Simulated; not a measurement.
# FeO3Hf2, RPBE: a self-consistent calculation at fixed positions

Program: an electronic-structure code (development build), plane waves with its own PAW datasets. The cell is a known structure type with other elements put in, then strained and with its atoms displaced. It was generated, and needn't be a real material.

## Input

Lengths are in Å, energies in eV and positions fractional. Keys for the starting density, mixing and convergence are left out.

```yaml
crystal:
  lattice:
    - [2.370145, 2.114223, 0.087813]
    - [2.337267, -2.079357, 0.02639]
    - [1.241589, -0.133574, -10.343437]
  atoms:
    - { symbol: Fe, position: [0.679868, 0.678837, 0.503565] }
    - { symbol: O, position: [0.130515, 0.129208, 0.512427] }
    - { symbol: O, position: [0.888979, 0.836128, 0.348] }
    - { symbol: Hf, position: [0.311535, 0.288018, 0.263795] }
    - { symbol: Hf, position: [0.250936, 0.21142, 0.709381] }
    - { symbol: O, position: [0.664357, 0.730415, 0.659196] }
kpoints:
  mp_grid: { grid: [6, 6, 2], shift: [0.5, 0.0, 0.0] }
magnetization:
  spin_polarized: false
scf:
  occupations: { method: methfessel_paxton, width: 0.1704 }
  lower_state_search: "off"
hamiltonian:
  pseudopotentials: { kind: paw }
  xc: rpbe
total_charge: 2
basis:
  ecutwfc: 420
```

## Result

- Free energy: -37681.6720 eV per cell, -6280.2787 eV per atom (its zero depends on the PAW datasets)
- Energy extrapolated to zero smearing: -37681.6716 eV per cell
- Valence electrons: 84
- k-points at the start of the run: 36
- Spin: not polarised

Electrons near each atom are the smooth valence density's integral over a sphere (radii in Å: Fe 1.40, O 0.95, Hf 1.40). The spheres may overlap, only waves up to 11 Å⁻¹ are summed, and the values aren't ionic charges.

| Atom | Electrons |
|---|---|
| Fe 1 | 17.04 |
| O 2 | 5.58 |
| O 3 | 5.71 |
| Hf 4 | 23.59 |
| Hf 5 | 24.00 |
| O 6 | 5.91 |

Long-wave Fourier components of the smooth valence density, as its integral over the cell times exp(-iG·r), in electrons:

| h k l | d, Å | Re | Im |
|---|---|---|---|
| 0 0 1 | 10.367 | -36.2 | 0.22 |
| 0 0 2 | 5.184 | -25.4 | -8.31 |
| 0 0 3 | 3.456 | 10.9 | 6.01 |
| 1 0 0 | 3.153 | -7.53 | -20.1 |
| 0 1 0 | 3.097 | -0.03 | -18.6 |
| 1 0 1 | 3.054 | 1.70 | -3.17 |
| 0 1 1 | 3.038 | -0.80 | 0.00 |
| 1 0 -1 | 2.981 | 1.79 | -6.55 |
| 0 1 -1 | 2.901 | 1.12 | -11.3 |
| 0 1 2 | 2.762 | -6.64 | 32.9 |
| 1 0 2 | 2.747 | -0.51 | 37.1 |
| 1 0 -2 | 2.644 | 8.58 | 29.0 |
| 0 0 4 | 2.592 | 31.7 | 6.49 |
| 0 1 -2 | 2.566 | 2.50 | 32.0 |

This state isn't known to be the ground state.
